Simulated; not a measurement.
# TbHg, r2SCAN: a self-consistent calculation at fixed positions

Program: an electronic-structure code (development build), plane waves with its own PAW datasets. The cell is a known structure type with other elements put in, then strained and with its atoms displaced. It was generated, and needn't be a real material.

## Input

Lengths are in Å, energies in eV and positions fractional. Keys for the starting density, mixing and convergence are left out.

```yaml
crystal:
  lattice:
    - [3.854557, 0.046386, -0.005781]
    - [0.046386, 3.74764, 0.036036]
    - [-0.005781, 0.036036, 3.845482]
  atoms:
    - { symbol: Tb, position: [0.490804, 0.454846, 0.573168] }
    - { symbol: Hg, position: [0.037227, 0.034804, 0.001699] }
kpoints:
  mp_grid: { grid: [5, 5, 5], shift: [0.5, 0.0, 0.0] }
magnetization:
  spin_polarized: false
scf:
  occupations: { method: fermi_dirac }
  lower_state_search: standard
hamiltonian:
  pseudopotentials: { kind: paw }
  xc: r2scan
basis:
  ecutwfc: 500
```

## Result

- Free energy: -23780.2175 eV per cell, -11890.1087 eV per atom (its zero depends on the PAW datasets)
- Energy extrapolated to zero smearing: -23780.1358 eV per cell
- Valence electrons: 39
- k-points at the start of the run: 63
- Spin: not polarised

Electrons near each atom are the smooth valence density's integral over a sphere (radii in Å: Tb 1.40, Hg 1.40). The spheres may overlap, only waves up to 11 Å⁻¹ are summed, and the values aren't ionic charges.

| Atom | Electrons |
|---|---|
| Tb 1 | 16.76 |
| Hg 2 | 18.70 |

Long-wave Fourier components of the smooth valence density, as its integral over the cell times exp(-iG·r), in electrons:

| h k l | d, Å | Re | Im |
|---|---|---|---|
| 1 0 0 | 3.854 | 0.91 | -4.26 |
| 0 0 1 | 3.845 | 2.73 | 5.90 |
| 0 1 0 | 3.746 | 1.48 | -6.96 |
| 1 0 -1 | 2.726 | 20.5 | 2.76 |
| 1 1 0 | 2.720 | 20.3 | -1.42 |
| 1 0 1 | 2.717 | 20.9 | -6.94 |
| 0 1 1 | 2.709 | 21.6 | -4.45 |
| 0 1 -1 | 2.658 | 18.6 | 4.79 |
| 1 -1 0 | 2.654 | 21.3 | -2.51 |
| 1 1 1 | 2.232 | -0.83 | -2.97 |
| 1 1 -1 | 2.208 | 1.84 | -10.2 |
| 1 -1 -1 | 2.200 | 0.27 | -2.08 |
| 1 -1 1 | 2.168 | 1.94 | 5.27 |
| 2 0 0 | 1.927 | 13.8 | -2.44 |

This state isn't known to be the ground state.
